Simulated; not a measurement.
# Bi2FIO4, HSE06: a self-consistent calculation at fixed positions

Program: an electronic-structure code (development build), plane waves with its own PAW datasets. The cell is a known structure type with other elements put in, at an estimated volume. It was generated, and needn't be a real material.

## Input

Lengths are in Å, energies in eV and positions fractional. Keys for the starting density, mixing and convergence are left out.

```yaml
crystal:
  lattice:
    - [3.715325, 0.0, 0.0]
    - [0.0, 3.715325, 0.0]
    - [0.0, 0.0, 9.105059]
  atoms:
    - { symbol: Bi, position: [0.5, 0.5, 0.7414] }
    - { symbol: Bi, position: [0.5, 0.5, 0.2586] }
    - { symbol: F, position: [0.0, 0.0, 0.0] }
    - { symbol: I, position: [0.0, 0.0, 0.5] }
    - { symbol: O, position: [0.5, 0.0, 0.858] }
    - { symbol: O, position: [0.0, 0.5, 0.858] }
    - { symbol: O, position: [0.5, 0.0, 0.142] }
    - { symbol: O, position: [0.0, 0.5, 0.142] }
kpoints:
  mp_grid: { grid: [4, 4, 1], shift: [0, 0, 0] }
magnetization:
  spin_polarized: false
scf:
  occupations: { method: cold, width: 0.1259 }
hamiltonian:
  pseudopotentials: { kind: paw }
  xc: hse06
basis:
  ecutwfc: 420
```

## Result

The hybrid ran on the mesh above. Its free energy and density were then corrected to a 5×5×2 mesh, by adding the change that a PBE run showed between the two meshes.

- Free energy: -35378.4276 eV per cell, -4422.3034 eV per atom (its zero depends on the PAW datasets)
- Valence electrons: 78
- k-points at the start of the run: 6
- Spin: not polarised

Electrons near each atom are the smooth valence density's integral over a sphere (radii in Å: Bi 1.40, F 0.96, I 1.40, O 0.95). The spheres may overlap, only waves up to 11 Å⁻¹ are summed, and the values aren't ionic charges.

| Atom | Electrons |
|---|---|
| Bi 1 | 12.90 |
| Bi 2 | 12.90 |
| F 3 | 6.42 |
| I 4 | 15.13 |
| O 5 | 5.52 |
| O 6 | 5.52 |
| O 7 | 5.52 |
| O 8 | 5.52 |

Long-wave Fourier components of the smooth valence density, as its integral over the cell times exp(-iG·r), in electrons:

| h k l | d, Å | Re | Im |
|---|---|---|---|
| 0 0 1 | 9.105 | 4.20 | 0.00 |
| 0 0 2 | 4.553 | -6.42 | 0.00 |
| 0 1 0 | 3.715 | -1.03 | 0.00 |
| 1 0 0 | 3.715 | -1.03 | 0.00 |
| 0 1 1 | 3.440 | -4.37 | 0.00 |
| 0 1 -1 | 3.440 | -4.37 | 0.00 |
| 1 0 1 | 3.440 | -4.37 | 0.00 |
| 1 0 -1 | 3.440 | -4.37 | 0.00 |
| 0 0 3 | 3.035 | -18.0 | 0.00 |
| 0 1 2 | 2.878 | 29.9 | 0.00 |
| 0 1 -2 | 2.878 | 29.9 | 0.00 |
| 1 0 2 | 2.878 | 29.9 | 0.00 |
| 1 0 -2 | 2.878 | 29.9 | 0.00 |
| 1 1 0 | 2.627 | 11.3 | 0.00 |

This state isn't known to be the ground state.
